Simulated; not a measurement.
# F12Sn2Cu2, PBE: a self-consistent calculation at fixed positions

Program: an electronic-structure code (development build), plane waves with its own PAW datasets. The cell is strained, with displaced atoms. It was generated, and needn't be a real material.

## Input

Lengths are in Å, energies in eV and positions fractional. Keys for the starting density, mixing and convergence are left out.

```yaml
crystal:
  lattice:
    - [3.030589, 1.478127, 4.312298]
    - [-2.062025, 7.509139, -4.305179]
    - [-2.486548, 1.483178, 4.290493]
  atoms:
    - { symbol: F, position: [0.742272, 0.127692, 0.254319] }
    - { symbol: F, position: [0.747589, 0.616664, 0.741471] }
    - { symbol: F, position: [0.244299, 0.376283, 0.263365] }
    - { symbol: F, position: [0.260229, 0.880193, 0.743579] }
    - { symbol: F, position: [0.73631, 0.305285, 0.843071] }
    - { symbol: F, position: [0.730645, 0.800952, 0.338619] }
    - { symbol: F, position: [0.273895, 0.191239, 0.655054] }
    - { symbol: F, position: [0.259837, 0.694971, 0.171779] }
    - { symbol: Sn, position: [0.510392, 0.255991, 0.24338] }
    - { symbol: Sn, position: [0.491181, 0.750795, 0.763376] }
    - { symbol: Cu, position: [0.000509, 0.997432, 0.999242] }
    - { symbol: Cu, position: [0.996909, 0.494824, 0.50826] }
    - { symbol: F, position: [0.253762, 0.063456, 0.169387] }
    - { symbol: F, position: [0.252652, 0.569962, 0.675692] }
    - { symbol: F, position: [0.753829, 0.433834, 0.313836] }
    - { symbol: F, position: [0.751945, 0.935509, 0.83174] }
kpoints:
  mp_grid: { grid: [4, 2, 4], shift: [0.0, 0.5, 0.0] }
magnetization:
  spin_polarized: false
scf:
  occupations: { method: fermi_dirac }
  lower_state_search: "off"
hamiltonian:
  pseudopotentials: { kind: paw }
  xc: pbe
basis:
  ecutwfc: 420
```

## Result

- Free energy: -34998.0535 eV per cell, -2187.3783 eV per atom (its zero depends on the PAW datasets)
- Energy extrapolated to zero smearing: -34997.8842 eV per cell
- Valence electrons: 150
- k-points at the start of the run: 16
- Spin: not polarised

Electrons near each atom are the smooth valence density's integral over a sphere (radii in Å: F 0.96, Sn 1.40, Cu 1.40). The spheres may overlap, only waves up to 11 Å⁻¹ are summed, and the values aren't ionic charges.

| Atom | Electrons |
|---|---|
| F 1 | 6.75 |
| F 2 | 6.73 |
| F 3 | 6.74 |
| F 4 | 6.74 |
| F 5 | 6.79 |
| F 6 | 6.73 |
| F 7 | 6.75 |
| F 8 | 6.76 |
| Sn 9 | 13.23 |
| Sn 10 | 12.98 |
| Cu 11 | 18.78 |
| Cu 12 | 18.87 |
| F 13 | 6.73 |
| F 14 | 6.76 |
| F 15 | 6.78 |
| F 16 | 6.75 |

Long-wave Fourier components of the smooth valence density, as its integral over the cell times exp(-iG·r), in electrons:

| h k l | d, Å | Re | Im |
|---|---|---|---|
| 0 1 0 | 8.497 | -0.48 | -0.45 |
| 1 -1 0 | 4.687 | -2.46 | -0.92 |
| 1 0 0 | 4.635 | 8.90 | 0.39 |
| 0 0 1 | 4.562 | 0.41 | 0.24 |
| 1 0 1 | 4.468 | 0.54 | 1.25 |
| 1 -1 1 | 4.300 | 11.1 | -1.01 |
| 0 2 0 | 4.249 | 10.8 | 1.80 |
| 0 1 1 | 4.194 | 12.3 | 0.91 |
| 0 1 -1 | 3.865 | 62.2 | 0.64 |
| 1 -2 0 | 3.722 | 60.3 | -1.48 |
| 1 1 1 | 3.681 | 60.4 | -0.38 |
| 1 1 0 | 3.644 | 1.01 | -1.37 |
| 1 -2 1 | 3.414 | 0.78 | 1.32 |
| 0 2 1 | 3.272 | 0.88 | 2.52 |

This state isn't known to be the ground state.
